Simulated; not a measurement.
# VZn11Se12, r2SCAN +U: a self-consistent calculation at fixed positions

Program: an electronic-structure code (development build), plane waves with its own PAW datasets. The cell is a crystal's, with a point defect. It was generated, and needn't be a real material.

## Input

Lengths are in Å, energies in eV and positions fractional. Keys for the starting density, mixing and convergence are left out.

```yaml
crystal:
  lattice:
    - [0.0, 5.7381274, 5.7381274]
    - [5.7381274, 0.0, 5.7381274]
    - [8.6071911, 8.6071911, 0.0]
  atoms:
    - { symbol: V, position: [0.0, 0.0, 0.0] }
    - { symbol: Zn, position: [0.0, 0.0, 0.333333333] }
    - { symbol: Zn, position: [0.0, 0.0, 0.666666667] }
    - { symbol: Zn, position: [0.0, 0.5, 0.0] }
    - { symbol: Zn, position: [0.0, 0.5, 0.333333333] }
    - { symbol: Zn, position: [0.0, 0.5, 0.666666667] }
    - { symbol: Zn, position: [0.5, 0.0, 0.0] }
    - { symbol: Zn, position: [0.5, 0.0, 0.333333333] }
    - { symbol: Zn, position: [0.5, 0.0, 0.666666667] }
    - { symbol: Zn, position: [0.5, 0.5, 0.0] }
    - { symbol: Zn, position: [0.5, 0.5, 0.333333333] }
    - { symbol: Zn, position: [0.5, 0.5, 0.666666667] }
    - { symbol: Se, position: [0.124253643, 0.124253643, 0.082835762] }
    - { symbol: Se, position: [0.125, 0.125, 0.416666667] }
    - { symbol: Se, position: [0.124253643, 0.124253643, 0.751492714] }
    - { symbol: Se, position: [0.124253643, 0.627239071, 0.082835762] }
    - { symbol: Se, position: [0.125, 0.625, 0.416666667] }
    - { symbol: Se, position: [0.125, 0.625, 0.75] }
    - { symbol: Se, position: [0.627239071, 0.124253643, 0.082835762] }
    - { symbol: Se, position: [0.625, 0.125, 0.416666667] }
    - { symbol: Se, position: [0.625, 0.125, 0.75] }
    - { symbol: Se, position: [0.625, 0.625, 0.083333333] }
    - { symbol: Se, position: [0.625, 0.625, 0.416666667] }
    - { symbol: Se, position: [0.625, 0.625, 0.75] }
kpoints:
  mp_grid: { grid: [3, 3, 2], shift: [0.5, 0.5, 0.0] }
magnetization:
  spin_polarized: true
  initial_magnetization: 3.0
scf:
  occupations: { method: fermi_dirac, width: 0.029 }
hamiltonian:
  pseudopotentials: { kind: paw }
  xc: r2scan
  hubbard:
    projectors: all-electron-ortho-atomic
    sites: [{ species: V, l: d, u_eff: 6.83 }]
basis:
  ecutwfc: 500
```

## Result

- Free energy: -105254.2406 eV per cell, -4385.5934 eV per atom (its zero depends on the PAW datasets)
- Energy extrapolated to zero smearing: -105254.2406 eV per cell
- Valence electrons: 337
- k-points at the start of the run: 10 (the crystal's symmetry wasn't imposed)
- Spin: collinear

Electrons near each atom are the smooth valence density's integral over a sphere (radii in Å: V 1.40, Zn 1.40, Se 1.40). The spheres may overlap, only waves up to 11 Å⁻¹ are summed, and the values aren't ionic charges. The spin moments are the program's own, from other spheres that don't overlap.

| Atom | Electrons | Spin moment, μB |
|---|---|---|
| V 1 | 11.95 | 2.48 |
| Zn 2 | 11.23 | 0.00 |
| Zn 3 | 11.23 | 0.00 |
| Zn 4 | 11.22 | 0.01 |
| Zn 5 | 11.22 | 0.00 |
| Zn 6 | 11.22 | 0.01 |
| Zn 7 | 11.22 | 0.01 |
| Zn 8 | 11.22 | 0.00 |
| Zn 9 | 11.22 | 0.00 |
| Zn 10 | 11.23 | 0.01 |
| Zn 11 | 11.23 | 0.00 |
| Zn 12 | 11.23 | 0.00 |
| Se 13 | 15.21 | -0.01 |
| Se 14 | 15.14 | 0.00 |
| Se 15 | 15.21 | -0.01 |
| Se 16 | 15.22 | -0.01 |
| Se 17 | 15.14 | 0.00 |
| Se 18 | 15.14 | 0.00 |
| Se 19 | 15.21 | -0.01 |
| Se 20 | 15.14 | 0.00 |
| Se 21 | 15.14 | 0.00 |
| Se 22 | 15.13 | 0.00 |
| Se 23 | 15.14 | 0.00 |
| Se 24 | 15.14 | 0.00 |

Eigenvalues of the Hubbard occupation matrices (spin up; spin down):

- V 1 3d: 0.09 0.09 0.98 0.99 0.99; 0.02 0.02 0.07 0.07 0.07

Long-wave Fourier components of the smooth valence density, as its integral over the cell times exp(-iG·r), in electrons:

| h k l | d, Å | Re | Im |
|---|---|---|---|
| 0 0 1 | 9.939 | 1.03 | 0.12 |
| 1 1 1 | 7.028 | 0.97 | -0.18 |
| 0 1 0 | 6.626 | 0.90 | 0.21 |
| 1 0 0 | 6.626 | 0.91 | 0.26 |
| 0 1 1 | 6.626 | 1.02 | 0.01 |
| 1 0 1 | 6.626 | 1.02 | 0.07 |
| 1 1 0 | 5.738 | 1.02 | -0.03 |
| 1 1 2 | 5.738 | 0.81 | -0.24 |
| 0 0 2 | 4.969 | 0.64 | 0.33 |
| 0 1 2 | 4.821 | 0.87 | -0.01 |
| 0 1 -1 | 4.821 | 0.57 | 0.05 |
| 1 0 2 | 4.821 | 0.86 | 0.06 |
| 1 0 -1 | 4.821 | 0.60 | 0.11 |
| 1 1 -1 | 4.058 | 0.53 | -0.06 |

This state isn't known to be the ground state.
